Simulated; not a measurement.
# LuKF2, r2SCAN: a self-consistent calculation at fixed positions

Program: an electronic-structure code (development build), plane waves with its own PAW datasets. The cell is disordered. It was generated, and needn't be a real material.

## Input

Lengths are in Å, energies in eV and positions fractional. Keys for the starting density, mixing and convergence are left out.

```yaml
crystal:
  lattice:
    - [3.620235, -0.417326, 0.301121]
    - [-0.865961, 4.945326, -0.314865]
    - [-0.212213, 0.728831, 4.888081]
  atoms:
    - { symbol: Lu, position: [0.385898, 0.40482, 0.96484] }
    - { symbol: K, position: [0.649764, 0.999506, 0.521474] }
    - { symbol: F, position: [0.850923, 0.543794, 0.497] }
    - { symbol: F, position: [0.306005, 0.391844, 0.467143] }
kpoints:
  mp_grid: { grid: [5, 4, 4], shift: [0.0, 0.0, 0.5] }
magnetization:
  spin_polarized: false
scf:
  occupations: { method: fermi_dirac }
  lower_state_search: "off"
hamiltonian:
  pseudopotentials: { kind: paw }
  xc: r2scan
basis:
  ecutwfc: 500
```

## Result

- Free energy: -17905.8748 eV per cell, -4476.4687 eV per atom (its zero depends on the PAW datasets)
- Energy extrapolated to zero smearing: -17905.8533 eV per cell
- Valence electrons: 48
- k-points at the start of the run: 40
- Spin: not polarised

Electrons near each atom are the smooth valence density's integral over a sphere (radii in Å: Lu 1.40, K 1.40, F 0.96). The spheres may overlap, only waves up to 11 Å⁻¹ are summed, and the values aren't ionic charges.

| Atom | Electrons |
|---|---|
| Lu 1 | 22.55 |
| K 2 | 7.90 |
| F 3 | 6.72 |
| F 4 | 6.74 |

Long-wave Fourier components of the smooth valence density, as its integral over the cell times exp(-iG·r), in electrons:

| h k l | d, Å | Re | Im |
|---|---|---|---|
| 0 0 1 | 4.920 | 0.71 | 4.06 |
| 0 1 0 | 4.793 | -21.6 | -14.0 |
| 0 1 1 | 3.621 | -8.86 | -9.91 |
| 1 0 0 | 3.498 | -15.7 | -8.16 |
| 1 -1 0 | 3.323 | 17.5 | 4.09 |
| 0 1 -1 | 3.272 | -11.3 | -6.46 |
| 1 0 1 | 2.921 | -10.0 | -16.9 |
| 1 0 -1 | 2.785 | -11.5 | -10.9 |
| 1 -1 -1 | 2.783 | 16.4 | -1.80 |
| 1 -1 1 | 2.726 | 15.2 | 2.75 |
| 1 1 0 | 2.500 | -4.11 | 19.8 |
| 0 0 2 | 2.460 | 27.2 | 7.56 |
| 0 2 0 | 2.397 | 14.3 | 16.0 |
| 1 -2 0 | 2.316 | -19.3 | 15.0 |

This state isn't known to be the ground state.
